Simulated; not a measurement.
# LaGe2Pd2, a composed functional: a self-consistent calculation at fixed positions

Program: an electronic-structure code (development build), plane waves with its own PAW datasets. The cell is a known structure type with other elements put in, at an estimated volume. It was generated, and needn't be a real material.

## Input

Lengths are in Å, energies in eV and positions fractional. Keys for the starting density, mixing and convergence are left out.

```yaml
crystal:
  lattice:
    - [0.0, 4.37982669, 0.0]
    - [4.37982669, 0.0, 0.0]
    - [2.18991335, 2.18991335, -5.11223439]
  atoms:
    - { symbol: La, position: [0.0, 0.0, 0.0] }
    - { symbol: Ge, position: [0.375, 0.375, 0.25] }
    - { symbol: Ge, position: [0.625, 0.625, 0.75] }
    - { symbol: Pd, position: [0.75, 0.25, 0.5] }
    - { symbol: Pd, position: [0.25, 0.75, 0.5] }
kpoints:
  mp_grid: { grid: [5, 5, 4], shift: [0.5, 0.5, 0.5] }
magnetization:
  spin_polarized: false
scf:
  occupations: { method: fermi_dirac }
  lower_state_search: "off"
hamiltonian:
  pseudopotentials: { kind: paw }
  xc:
    exchange: { pbe: { weight: 1.0, kappa: 1.025, mu: 0.1059 } }
    correlation: pbe
basis:
  ecutwfc: 420
```

## Result

- Free energy: -28384.1934 eV per cell, -5676.8387 eV per atom (its zero depends on the PAW datasets)
- Energy extrapolated to zero smearing: -28384.1434 eV per cell
- Valence electrons: 75
- k-points at the start of the run: 30
- Spin: not polarised

Electrons near each atom are the smooth valence density's integral over a sphere (radii in Å: La 1.40, Ge 1.40, Pd 1.40). The spheres may overlap, only waves up to 11 Å⁻¹ are summed, and the values aren't ionic charges.

| Atom | Electrons |
|---|---|
| La 1 | 8.13 |
| Ge 2 | 13.14 |
| Ge 3 | 13.14 |
| Pd 4 | 17.39 |
| Pd 5 | 17.39 |

Long-wave Fourier components of the smooth valence density, as its integral over the cell times exp(-iG·r), in electrons:

| h k l | d, Å | Re | Im |
|---|---|---|---|
| 0 0 1 | 5.112 | -23.3 | 0.00 |
| 0 1 0 | 4.026 | -9.78 | 0.00 |
| 0 1 1 | 4.026 | -9.78 | 0.00 |
| 1 0 0 | 4.026 | -9.78 | 0.00 |
| 1 0 1 | 4.026 | -9.78 | 0.00 |
| 1 1 1 | 3.097 | -0.10 | 0.00 |
| 1 -1 0 | 3.097 | -0.09 | 0.00 |
| 0 1 2 | 2.690 | 16.0 | 0.00 |
| 0 1 -1 | 2.690 | 16.0 | 0.00 |
| 1 0 2 | 2.690 | 16.0 | 0.00 |
| 1 0 -1 | 2.690 | 16.0 | 0.00 |
| 1 1 0 | 2.649 | 23.9 | 0.00 |
| 1 1 2 | 2.649 | 23.9 | 0.00 |
| 1 -1 1 | 2.649 | 23.9 | 0.00 |

This state isn't known to be the ground state.
